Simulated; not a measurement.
# Yb2Ni4, PBE: a self-consistent calculation at fixed positions

Program: an electronic-structure code (development build), plane waves with its own PAW datasets. The cell is a known structure type with other elements put in, at an estimated volume. It was generated, and needn't be a real material.

## Input

Lengths are in Å, energies in eV and positions fractional. Keys for the starting density, mixing and convergence are left out.

```yaml
crystal:
  lattice:
    - [0.0, 3.583744, 3.583744]
    - [3.583744, 0.0, 3.583744]
    - [3.583744, 3.583744, 0.0]
  atoms:
    - { symbol: Yb, position: [0.0, 0.0, 0.0] }
    - { symbol: Yb, position: [0.25, 0.25, 0.25] }
    - { symbol: Ni, position: [0.625, 0.625, 0.625] }
    - { symbol: Ni, position: [0.125, 0.625, 0.625] }
    - { symbol: Ni, position: [0.625, 0.625, 0.125] }
    - { symbol: Ni, position: [0.625, 0.125, 0.625] }
kpoints:
  mp_grid: { grid: [4, 4, 4], shift: [0.0, 0.0, 0.0] }
magnetization:
  spin_polarized: false
scf:
  occupations: { method: fermi_dirac }
  lower_state_search: "off"
hamiltonian:
  pseudopotentials: { kind: paw }
  xc: pbe
basis:
  ecutwfc: 420
```

## Result

- Free energy: -50951.1087 eV per cell, -8491.8514 eV per atom (its zero depends on the PAW datasets)
- Energy extrapolated to zero smearing: -50950.9007 eV per cell
- Valence electrons: 120
- k-points at the start of the run: 8
- Spin: not polarised

Electrons near each atom are the smooth valence density's integral over a sphere (radii in Å: Yb 1.40, Ni 1.38). The spheres may overlap, only waves up to 11 Å⁻¹ are summed, and the values aren't ionic charges.

| Atom | Electrons |
|---|---|
| Yb 1 | 22.18 |
| Yb 2 | 22.18 |
| Ni 3 | 17.74 |
| Ni 4 | 17.74 |
| Ni 5 | 17.74 |
| Ni 6 | 17.74 |

Long-wave Fourier components of the smooth valence density, as its integral over the cell times exp(-iG·r), in electrons:

| h k l | d, Å | Re | Im |
|---|---|---|---|
| 0 0 1 | 4.138 | -2.61 | 2.61 |
| 0 1 0 | 4.138 | -2.61 | 2.61 |
| 1 0 0 | 4.138 | -2.61 | 2.61 |
| 1 1 1 | 4.138 | -2.61 | -2.61 |
| 0 1 -1 | 2.534 | 29.3 | 0.00 |
| 1 0 -1 | 2.534 | 29.3 | 0.00 |
| 1 1 2 | 2.534 | 29.3 | 0.00 |
| 1 2 1 | 2.534 | 29.3 | 0.00 |
| 1 -1 0 | 2.534 | 29.3 | 0.00 |
| 2 1 1 | 2.534 | 29.3 | 0.00 |
| 0 1 2 | 2.161 | 28.6 | 28.6 |
| 0 2 1 | 2.161 | 28.6 | 28.6 |
| 1 0 2 | 2.161 | 28.6 | 28.6 |
| 1 1 -1 | 2.161 | 28.6 | -28.6 |

This state isn't known to be the ground state.
